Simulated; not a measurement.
# Mn3HgN, r2SCAN: a self-consistent calculation at fixed positions

Program: an electronic-structure code (development build), plane waves with its own PAW datasets. The cell is a known structure type with other elements put in, then strained and with its atoms displaced. It was generated, and needn't be a real material.

## Input

Lengths are in Å, energies in eV and positions fractional. Keys for the starting density, mixing and convergence are left out.

```yaml
crystal:
  lattice:
    - [4.066754, 0.005495, 0.065905]
    - [0.005495, 3.959328, 0.029839]
    - [0.065905, 0.029839, 4.048008]
  atoms:
    - { symbol: Mn, position: [0.012287, 0.493585, 0.513507] }
    - { symbol: Mn, position: [0.485552, 0.001801, 0.491822] }
    - { symbol: Mn, position: [0.510106, 0.513467, 0.968069] }
    - { symbol: Hg, position: [0.009261, 0.008541, 0.994131] }
    - { symbol: "N", position: [0.505915, 0.51199, 0.499997] }
kpoints:
  mp_grid: { grid: [5, 5, 5], shift: [0.0, 0.5, 0.5] }
magnetization:
  spin_polarized: false
scf:
  occupations: { method: gaussian, width: 0.2786 }
  lower_state_search: "off"
hamiltonian:
  pseudopotentials: { kind: paw }
  xc: r2scan
basis:
  ecutwfc: 500
```

## Result

- Free energy: -25921.8731 eV per cell, -5184.3746 eV per atom (its zero depends on the PAW datasets)
- Energy extrapolated to zero smearing: -25921.7086 eV per cell
- Valence electrons: 70
- k-points at the start of the run: 63
- Spin: not polarised

Electrons near each atom are the smooth valence density's integral over a sphere (radii in Å: Mn 1.40, Hg 1.40, N 1.02). The spheres may overlap, only waves up to 11 Å⁻¹ are summed, and the values aren't ionic charges.

| Atom | Electrons |
|---|---|
| Mn 1 | 14.67 |
| Mn 2 | 14.78 |
| Mn 3 | 14.74 |
| Hg 4 | 18.80 |
| N 5 | 5.06 |

Long-wave Fourier components of the smooth valence density, as its integral over the cell times exp(-iG·r), in electrons:

| h k l | d, Å | Re | Im |
|---|---|---|---|
| 1 0 0 | 4.065 | -0.77 | -2.02 |
| 0 0 1 | 4.046 | -0.98 | 3.42 |
| 0 1 0 | 3.959 | -0.76 | -0.12 |
| 1 0 1 | 2.915 | 5.32 | 1.32 |
| 0 1 1 | 2.851 | 5.11 | -2.50 |
| 1 1 0 | 2.840 | 4.85 | -3.62 |
| 1 -1 0 | 2.833 | 5.12 | 0.45 |
| 1 0 -1 | 2.822 | 5.27 | 1.74 |
| 0 1 -1 | 2.809 | 5.24 | 3.42 |
| 1 1 1 | 2.362 | 33.1 | 0.12 |
| 1 -1 1 | 2.334 | 32.4 | 1.70 |
| 1 -1 -1 | 2.308 | 32.4 | -1.88 |
| 1 1 -1 | 2.289 | 31.7 | -3.36 |
| 2 0 0 | 2.033 | 32.6 | -1.86 |

This state isn't known to be the ground state.
